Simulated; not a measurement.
# Eu2Sn4, r2SCAN: a self-consistent calculation at fixed positions

Program: an electronic-structure code (development build), plane waves with its own PAW datasets. The cell is a known structure type with other elements put in, at an estimated volume. It was generated, and needn't be a real material.

## Input

Lengths are in Å, energies in eV and positions fractional. Keys for the starting density, mixing and convergence are left out.

```yaml
crystal:
  lattice:
    - [-2.475691, 4.06345, 4.070057]
    - [4.951382, 0.0, 0.0]
    - [2.475691, 4.06345, -4.070057]
  atoms:
    - { symbol: Eu, position: [0.29762, 0.04762, 0.20238] }
    - { symbol: Eu, position: [0.70238, 0.95238, 0.79762] }
    - { symbol: Sn, position: [0.09523, 0.66088, 0.77347] }
    - { symbol: Sn, position: [0.72653, 0.66088, 0.40477] }
    - { symbol: Sn, position: [0.90477, 0.33912, 0.22653] }
    - { symbol: Sn, position: [0.27347, 0.33912, 0.59523] }
kpoints:
  mp_grid: { grid: [3, 4, 3], shift: [0.0, 0.5, 0.0] }
magnetization:
  spin_polarized: false
scf:
  occupations: { method: fermi_dirac }
  lower_state_search: standard
hamiltonian:
  pseudopotentials: { kind: paw }
  xc: r2scan
basis:
  ecutwfc: 500
```

## Result

- Free energy: -41701.9416 eV per cell, -6950.3236 eV per atom (its zero depends on the PAW datasets)
- Energy extrapolated to zero smearing: -41701.7686 eV per cell
- Valence electrons: 90
- k-points at the start of the run: 12
- Spin: not polarised

Electrons near each atom are the smooth valence density's integral over a sphere (radii in Å: Eu 1.40, Sn 1.40). The spheres may overlap, only waves up to 11 Å⁻¹ are summed, and the values aren't ionic charges.

| Atom | Electrons |
|---|---|
| Eu 1 | 14.71 |
| Eu 2 | 14.71 |
| Sn 3 | 12.37 |
| Sn 4 | 12.37 |
| Sn 5 | 12.37 |
| Sn 6 | 12.37 |

Long-wave Fourier components of the smooth valence density, as its integral over the cell times exp(-iG·r), in electrons:

| h k l | d, Å | Re | Im |
|---|---|---|---|
| 0 0 1 | 5.751 | -7.72 | 0.00 |
| 1 0 0 | 5.751 | 7.72 | 0.00 |
| 0 1 0 | 4.230 | 1.35 | 0.00 |
| 1 -1 -1 | 4.230 | 1.36 | 0.00 |
| 1 0 -1 | 4.070 | 2.11 | 0.00 |
| 1 0 1 | 4.063 | 3.57 | 0.00 |
| 0 1 -1 | 2.932 | 22.1 | 0.00 |
| 1 1 0 | 2.932 | -22.1 | 0.00 |
| 1 -1 -2 | 2.932 | 22.0 | 0.00 |
| 2 -1 -1 | 2.932 | -22.0 | 0.00 |
| 0 1 2 | 2.930 | -29.5 | 0.00 |
| 1 1 1 | 2.930 | -29.5 | 0.00 |
| 1 -1 1 | 2.930 | -29.5 | 0.00 |
| 2 -1 0 | 2.930 | -29.5 | 0.00 |

This state isn't known to be the ground state.
